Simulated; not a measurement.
# F12Fe2Nb2, PBE +U: a self-consistent calculation at fixed positions

Program: an electronic-structure code (development build), plane waves with its own PAW datasets. The cell matches entry 1000244 of the Crystallography Open Database, at 0.994 times its volume per atom.

## Input

Lengths are in Å, energies in eV and positions fractional. Keys for the starting density, mixing and convergence are left out.

```yaml
crystal:
  lattice:
    - [2.69158337, -1.55398497, 9.41117098]
    - [-2.69158337, 1.55398497, 4.70558549]
    - [2.69158337, 4.66195492, 0.0]
  atoms:
    - { symbol: F, position: [0.0468, 0.1713, 0.3089] }
    - { symbol: F, position: [0.5468, 0.1713, 0.8089] }
    - { symbol: F, position: [0.4546, 0.3557, 0.2833] }
    - { symbol: F, position: [0.9546, 0.3557, 0.7833] }
    - { symbol: F, position: [0.2635, 0.7379, 0.9078] }
    - { symbol: F, position: [0.7635, 0.7379, 0.4078] }
    - { symbol: F, position: [0.4532, 0.8287, 0.1911] }
    - { symbol: F, position: [0.9532, 0.8287, 0.6911] }
    - { symbol: F, position: [0.0454, 0.6443, 0.2167] }
    - { symbol: F, position: [0.5454, 0.6443, 0.7167] }
    - { symbol: F, position: [0.2365, 0.2621, 0.5922] }
    - { symbol: F, position: [0.7365, 0.2621, 0.0922] }
    - { symbol: Fe, position: [0.0, 0.0, 0.0] }
    - { symbol: Fe, position: [0.5, 0.0, 0.5] }
    - { symbol: Nb, position: [0.0, 0.5, 0.5] }
    - { symbol: Nb, position: [0.5, 0.5, 0.0] }
kpoints:
  mp_grid: { grid: [3, 4, 4], shift: [0.0, 0.5, 0.5] }
magnetization:
  spin_polarized: true
scf:
  occupations: { method: fermi_dirac, width: 0.1326 }
hamiltonian:
  pseudopotentials: { kind: paw }
  xc: pbe
  hubbard:
    projectors: all-electron-ortho-atomic
    sites: [{ species: Nb, l: d, u_eff: 0.69 }]
basis:
  ecutwfc: 420
```

## Result

- Free energy: -27772.5001 eV per cell, -1735.7813 eV per atom (its zero depends on the PAW datasets)
- Energy extrapolated to zero smearing: -27772.2176 eV per cell
- Valence electrons: 142
- k-points at the start of the run: 24
- Spin: collinear
- Total spin moment of the cell: about 6.0 μB

Electrons near each atom are the smooth valence density's integral over a sphere (radii in Å: F 0.96, Fe 1.40, Nb 1.40). The spheres may overlap, only waves up to 11 Å⁻¹ are summed, and the values aren't ionic charges. The spin moments are the program's own, from other spheres that don't overlap.

| Atom | Electrons | Spin moment, μB |
|---|---|---|
| F 1 | 6.77 | 0.02 |
| F 2 | 6.77 | 0.02 |
| F 3 | 6.77 | 0.02 |
| F 4 | 6.77 | 0.02 |
| F 5 | 6.77 | 0.02 |
| F 6 | 6.77 | 0.02 |
| F 7 | 6.77 | 0.02 |
| F 8 | 6.77 | 0.02 |
| F 9 | 6.77 | 0.02 |
| F 10 | 6.77 | 0.02 |
| F 11 | 6.77 | 0.02 |
| F 12 | 6.77 | 0.02 |
| Fe 13 | 15.22 | 3.22 |
| Fe 14 | 15.22 | 3.22 |
| Nb 15 | 12.42 | -0.32 |
| Nb 16 | 12.42 | -0.32 |

Long-wave Fourier components of the smooth valence density, as its integral over the cell times exp(-iG·r), in electrons:

| h k l | d, Å | Re | Im |
|---|---|---|---|
| 2 1 0 | 4.706 | 1.17 | 0.00 |
| 1 0 1 | 4.427 | 3.01 | 0.00 |
| 0 1 0 | 4.427 | 3.01 | 0.00 |
| 1 0 -1 | 4.427 | 3.04 | 0.00 |
| 1 1 -1 | 3.890 | 58.6 | 0.00 |
| 2 0 0 | 3.890 | 58.6 | 0.00 |
| 1 1 1 | 3.890 | 58.6 | 0.00 |
| 3 1 1 | 2.814 | 20.6 | 0.00 |
| 2 2 0 | 2.814 | 20.6 | 0.00 |
| 3 1 -1 | 2.814 | 20.7 | 0.00 |
| 1 -1 1 | 2.692 | 7.48 | 0.00 |
| 0 0 2 | 2.692 | 7.51 | 0.00 |
| 1 -1 -1 | 2.692 | 7.51 | 0.00 |
| 3 2 -1 | 2.415 | 11.4 | 0.00 |

This state isn't known to be the ground state.
